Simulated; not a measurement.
# KF3Co, a composed functional: a self-consistent calculation at fixed positions

Program: an electronic-structure code (development build), plane waves with its own PAW datasets. The cell matches entry 2310428 of the Crystallography Open Database, at 1.028 times its volume per atom.

## Input

Lengths are in Å, energies in eV and positions fractional. Keys for the starting density, mixing and convergence are left out.

```yaml
crystal:
  lattice:
    - [4.109281, 0.0, 0.0]
    - [0.0, 4.109281, 0.0]
    - [0.0, 0.0, 4.109281]
  atoms:
    - { symbol: K, position: [0.0, 0.0, 0.0] }
    - { symbol: F, position: [0.0, 0.5, 0.5] }
    - { symbol: F, position: [0.5, 0.0, 0.5] }
    - { symbol: F, position: [0.5, 0.5, 0.0] }
    - { symbol: Co, position: [0.5, 0.5, 0.5] }
kpoints:
  mp_grid: { grid: [5, 5, 5], shift: [0.5, 0.5, 0.5] }
magnetization:
  spin_polarized: false
scf:
  occupations: { method: fermi_dirac, width: 0.0198 }
  lower_state_search: "off"
hamiltonian:
  pseudopotentials: { kind: paw }
  xc: { exchange: b88, correlation: none }
basis:
  ecutwfc: 420
```

## Result

- Free energy: -9027.1823 eV per cell, -1805.4365 eV per atom (its zero depends on the PAW datasets)
- Energy extrapolated to zero smearing: -9027.1786 eV per cell
- Valence electrons: 47
- k-points at the start of the run: 10
- Spin: not polarised

Electrons near each atom are the smooth valence density's integral over a sphere (radii in Å: K 1.40, F 0.96, Co 1.39). The spheres may overlap, only waves up to 11 Å⁻¹ are summed, and the values aren't ionic charges.

| Atom | Electrons |
|---|---|
| K 1 | 7.82 |
| F 2 | 6.69 |
| F 3 | 6.69 |
| F 4 | 6.69 |
| Co 5 | 16.46 |

Long-wave Fourier components of the smooth valence density, as its integral over the cell times exp(-iG·r), in electrons:

| h k l | d, Å | Re | Im |
|---|---|---|---|
| 0 0 1 | 4.109 | -13.9 | 0.00 |
| 0 1 0 | 4.109 | -13.9 | 0.00 |
| 1 0 0 | 4.109 | -13.9 | 0.00 |
| 0 1 1 | 2.906 | 11.8 | 0.00 |
| 0 1 -1 | 2.906 | 11.8 | 0.00 |
| 1 0 1 | 2.906 | 11.8 | 0.00 |
| 1 0 -1 | 2.906 | 11.8 | 0.00 |
| 1 1 0 | 2.906 | 11.8 | 0.00 |
| 1 -1 0 | 2.906 | 11.8 | 0.00 |
| 1 1 1 | 2.373 | 7.01 | 0.00 |
| 1 1 -1 | 2.373 | 7.01 | 0.00 |
| 1 -1 1 | 2.373 | 7.01 | 0.00 |
| 1 -1 -1 | 2.373 | 7.01 | 0.00 |
| 0 0 2 | 2.055 | 25.2 | 0.00 |

This state isn't known to be the ground state.
